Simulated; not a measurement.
# Cs2InNiCl6, PBE: a self-consistent calculation at fixed positions

Program: an electronic-structure code (development build), plane waves with its own PAW datasets. The cell is a known structure type with other elements put in, at an estimated volume. It was generated, and needn't be a real material.

## Input

Lengths are in Å, energies in eV and positions fractional. Keys for the starting density, mixing and convergence are left out.

```yaml
crystal:
  lattice:
    - [0.0, 5.16814382, 5.16814382]
    - [5.16814382, 0.0, 5.16814382]
    - [5.16814382, 5.16814382, 0.0]
  atoms:
    - { symbol: Cs, position: [0.25, 0.25, 0.25] }
    - { symbol: Cs, position: [0.75, 0.75, 0.75] }
    - { symbol: In, position: [0.0, 0.0, 0.0] }
    - { symbol: Ni, position: [0.5, 0.5, 0.5] }
    - { symbol: Cl, position: [0.76021, 0.23979, 0.23979] }
    - { symbol: Cl, position: [0.23979, 0.76021, 0.23979] }
    - { symbol: Cl, position: [0.23979, 0.76021, 0.76021] }
    - { symbol: Cl, position: [0.76021, 0.23979, 0.76021] }
    - { symbol: Cl, position: [0.23979, 0.23979, 0.76021] }
    - { symbol: Cl, position: [0.76021, 0.76021, 0.23979] }
kpoints:
  mp_grid: { grid: [3, 3, 3], shift: [0.0, 0.0, 0.0] }
magnetization:
  spin_polarized: false
scf:
  occupations: { method: fermi_dirac }
hamiltonian:
  pseudopotentials: { kind: paw }
  xc: pbe
basis:
  ecutwfc: 420
```

## Result

- Free energy: -29268.1864 eV per cell, -2926.8186 eV per atom (its zero depends on the PAW datasets)
- Energy extrapolated to zero smearing: -29268.0750 eV per cell
- Valence electrons: 91
- k-points at the start of the run: 4
- Spin: not polarised

Electrons near each atom are the smooth valence density's integral over a sphere (radii in Å: Cs 1.40, In 1.40, Ni 1.38, Cl 1.28). The spheres may overlap, only waves up to 11 Å⁻¹ are summed, and the values aren't ionic charges.

| Atom | Electrons |
|---|---|
| Cs 1 | 6.68 |
| Cs 2 | 6.68 |
| In 3 | 11.51 |
| Ni 4 | 16.90 |
| Cl 5 | 6.24 |
| Cl 6 | 6.24 |
| Cl 7 | 6.24 |
| Cl 8 | 6.24 |
| Cl 9 | 6.24 |
| Cl 10 | 6.24 |

Long-wave Fourier components of the smooth valence density, as its integral over the cell times exp(-iG·r), in electrons:

| h k l | d, Å | Re | Im |
|---|---|---|---|
| 0 0 1 | 5.968 | -3.33 | 0.00 |
| 0 1 0 | 5.968 | -3.33 | 0.00 |
| 1 0 0 | 5.968 | -3.33 | 0.00 |
| 1 1 1 | 5.968 | -3.33 | 0.00 |
| 0 1 1 | 5.168 | 25.8 | 0.00 |
| 1 0 1 | 5.168 | 25.8 | 0.00 |
| 1 1 0 | 5.168 | 25.8 | 0.00 |
| 0 1 -1 | 3.654 | 22.8 | 0.00 |
| 1 0 -1 | 3.654 | 22.8 | 0.00 |
| 1 1 2 | 3.654 | 22.8 | 0.00 |
| 1 2 1 | 3.654 | 22.8 | 0.00 |
| 1 -1 0 | 3.654 | 22.8 | 0.00 |
| 2 1 1 | 3.654 | 22.8 | 0.00 |
| 0 1 2 | 3.116 | -6.56 | 0.00 |

This state isn't known to be the ground state.
